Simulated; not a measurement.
# P4Ce2, PBE: a self-consistent calculation at fixed positions

Program: an electronic-structure code (development build), plane waves with its own PAW datasets. The cell is a known structure type with other elements put in, at an estimated volume. It was generated, and needn't be a real material.

## Input

Lengths are in Å, energies in eV and positions fractional. Keys for the starting density, mixing and convergence are left out.

```yaml
crystal:
  lattice:
    - [4.28641, 0.0, 0.0]
    - [0.0, 3.864781, 0.0]
    - [-1.815377, 0.0, 7.856994]
  atoms:
    - { symbol: P, position: [0.0491, 0.25, 0.614] }
    - { symbol: P, position: [0.9509, 0.75, 0.386] }
    - { symbol: Ce, position: [0.4108, 0.25, 0.2901] }
    - { symbol: Ce, position: [0.5892, 0.75, 0.7099] }
    - { symbol: P, position: [0.8006, 0.25, 0.0156] }
    - { symbol: P, position: [0.1994, 0.75, 0.9844] }
kpoints:
  mp_grid: { grid: [4, 5, 3], shift: [0.0, 0.0, 0.5] }
magnetization:
  spin_polarized: false
scf:
  occupations: { method: fermi_dirac }
  lower_state_search: "off"
hamiltonian:
  pseudopotentials: { kind: paw }
  xc: pbe
basis:
  ecutwfc: 420
```

## Result

- Free energy: -16179.2930 eV per cell, -2696.5488 eV per atom (its zero depends on the PAW datasets)
- Energy extrapolated to zero smearing: -16179.1312 eV per cell
- Valence electrons: 44
- k-points at the start of the run: 21
- Spin: not polarised

Electrons near each atom are the smooth valence density's integral over a sphere (radii in Å: P 1.39, Ce 1.40). The spheres may overlap, only waves up to 11 Å⁻¹ are summed, and the values aren't ionic charges.

| Atom | Electrons |
|---|---|
| P 1 | 4.42 |
| P 2 | 4.42 |
| Ce 3 | 9.34 |
| Ce 4 | 9.34 |
| P 5 | 4.28 |
| P 6 | 4.28 |

Long-wave Fourier components of the smooth valence density, as its integral over the cell times exp(-iG·r), in electrons:

| h k l | d, Å | Re | Im |
|---|---|---|---|
| 0 0 1 | 7.857 | -2.98 | 0.00 |
| 1 0 0 | 4.176 | -4.40 | 0.00 |
| 1 0 -1 | 4.089 | 5.91 | 0.00 |
| 0 0 2 | 3.929 | -5.56 | 0.00 |
| 0 1 1 | 3.468 | -8.37 | 0.00 |
| 0 1 -1 | 3.468 | 8.37 | 0.00 |
| 1 0 1 | 3.385 | -3.86 | 0.00 |
| 1 0 -2 | 3.250 | 7.22 | 0.00 |
| 1 1 0 | 2.837 | -2.33 | 0.00 |
| 1 -1 0 | 2.837 | 2.33 | 0.00 |
| 1 1 -1 | 2.809 | -3.75 | 0.00 |
| 1 -1 -1 | 2.809 | 3.75 | 0.00 |
| 0 1 2 | 2.755 | 0.34 | 0.00 |
| 0 1 -2 | 2.755 | -0.34 | 0.00 |

This state isn't known to be the ground state.
